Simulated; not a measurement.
# Ir3Hf, a composed functional: a self-consistent calculation at fixed positions

Program: an electronic-structure code (development build), plane waves with its own PAW datasets. The cell is disordered. It was generated, and needn't be a real material.

## Input

Lengths are in Å, energies in eV and positions fractional. Keys for the starting density, mixing and convergence are left out.

```yaml
crystal:
  lattice:
    - [3.387174, 0.602571, -0.013002]
    - [-0.022401, 4.640128, 0.019801]
    - [-0.293837, 0.633523, 3.907532]
  atoms:
    - { symbol: Ir, position: [0.233936, 0.413253, 0.033739] }
    - { symbol: Ir, position: [0.370745, 0.769757, 0.530218] }
    - { symbol: Ir, position: [0.821971, 0.875611, 0.097195] }
    - { symbol: Hf, position: [0.799298, 0.248819, 0.525385] }
kpoints:
  mp_grid: { grid: [5, 4, 5], shift: [0.0, 0.0, 0.0] }
magnetization:
  spin_polarized: false
scf:
  occupations: { method: fermi_dirac, width: 0.0181 }
  lower_state_search: "off"
hamiltonian:
  pseudopotentials: { kind: paw }
  xc: { exchange: { rpbe: 0.5, rpw86: 0.5 }, correlation: lda }
basis:
  ecutwfc: 420
```

## Result

- Free energy: -52056.2715 eV per cell, -13014.0679 eV per atom (its zero depends on the PAW datasets)
- Energy extrapolated to zero smearing: -52056.2689 eV per cell
- Valence electrons: 77
- k-points at the start of the run: 51
- Spin: not polarised

Electrons near each atom are the smooth valence density's integral over a sphere (radii in Å: Ir 1.40, Hf 1.40). The spheres may overlap, only waves up to 11 Å⁻¹ are summed, and the values aren't ionic charges.

| Atom | Electrons |
|---|---|
| Ir 1 | 16.42 |
| Ir 2 | 16.50 |
| Ir 3 | 16.53 |
| Hf 4 | 24.52 |

Long-wave Fourier components of the smooth valence density, as its integral over the cell times exp(-iG·r), in electrons:

| h k l | d, Å | Re | Im |
|---|---|---|---|
| 0 1 0 | 4.502 | -0.11 | -5.77 |
| 0 0 1 | 3.903 | -9.89 | -4.12 |
| 1 0 0 | 3.380 | 4.04 | 8.75 |
| 0 1 1 | 3.244 | -0.15 | 6.20 |
| 1 1 0 | 2.973 | 13.7 | 4.52 |
| 0 1 -1 | 2.723 | -7.10 | 9.64 |
| 1 0 -1 | 2.661 | 3.69 | -8.08 |
| 1 -1 0 | 2.494 | -9.81 | 19.6 |
| 1 0 1 | 2.461 | 5.81 | -12.8 |
| 1 1 1 | 2.420 | -18.0 | 27.9 |
| 1 1 -1 | 2.314 | -31.0 | 15.7 |
| 1 -1 -1 | 2.268 | 25.8 | 7.40 |
| 0 2 0 | 2.251 | -17.2 | 14.7 |
| 0 2 1 | 2.117 | 26.3 | 5.49 |

This state isn't known to be the ground state.
